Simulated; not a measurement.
# Pt2Si2Tm, PBE: a self-consistent calculation at fixed positions

Program: an electronic-structure code (development build), plane waves with its own PAW datasets. The cell is a slab in vacuum. It was generated, and needn't be a real material.

## Input

Lengths are in Å, energies in eV and positions fractional. Keys for the starting density, mixing and convergence are left out.

```yaml
crystal:
  lattice:
    - [5.600409, 0.0, 0.0]
    - [1.440574, -3.743018, 0.0]
    - [0.0, 0.0, 14.543896]
  atoms:
    - { symbol: Pt, position: [0.566565, 0.17504, 0.067252] }
    - { symbol: Pt, position: [0.696339, 0.641202, 0.187345] }
    - { symbol: Si, position: [0.538922, 0.174787, 0.21928] }
    - { symbol: Si, position: [0.804367, 0.579348, 0.029807] }
    - { symbol: Tm, position: [0.152519, 0.863644, 0.12086] }
kpoints:
  mp_grid: { grid: [4, 5, 1], shift: [0.0, 0.0, 0.0] }
magnetization:
  spin_polarized: false
scf:
  occupations: { method: fermi_dirac }
  lower_state_search: "off"
hamiltonian:
  pseudopotentials: { kind: paw }
  xc: pbe
basis:
  ecutwfc: 420
```

## Result

- Free energy: -39229.0630 eV per cell, -7845.8126 eV per atom (its zero depends on the PAW datasets)
- Energy extrapolated to zero smearing: -39228.8423 eV per cell
- Valence electrons: 67
- k-points at the start of the run: 11
- Spin: not polarised

Electrons near each atom are the smooth valence density's integral over a sphere (radii in Å: Pt 1.40, Si 1.40, Tm 1.40). The spheres may overlap, only waves up to 11 Å⁻¹ are summed, and the values aren't ionic charges.

| Atom | Electrons |
|---|---|
| Pt 1 | 17.31 |
| Pt 2 | 17.47 |
| Si 3 | 4.35 |
| Si 4 | 3.54 |
| Tm 5 | 20.82 |

Long-wave Fourier components of the smooth valence density, as its integral over the cell times exp(-iG·r), in electrons:

| h k l | d, Å | Re | Im |
|---|---|---|---|
| 0 0 1 | 14.544 | 43.5 | -43.3 |
| 0 0 2 | 7.272 | 0.43 | -47.3 |
| 1 0 0 | 5.227 | -9.12 | 7.35 |
| 1 0 1 | 4.919 | -0.30 | 6.29 |
| 1 0 -1 | 4.919 | -11.2 | -2.87 |
| 0 0 3 | 4.848 | -21.1 | -22.4 |
| 1 0 2 | 4.244 | -2.75 | -2.30 |
| 1 0 -2 | 4.244 | -1.31 | -7.53 |
| 1 1 0 | 3.746 | 8.26 | 0.67 |
| 0 1 0 | 3.743 | 8.46 | 11.1 |
| 0 0 4 | 3.636 | -16.7 | -1.71 |
| 1 1 1 | 3.628 | 3.42 | 0.57 |
| 1 1 -1 | 3.628 | 12.7 | 10.2 |
| 0 1 1 | 3.625 | 21.3 | 0.22 |

This state isn't known to be the ground state.
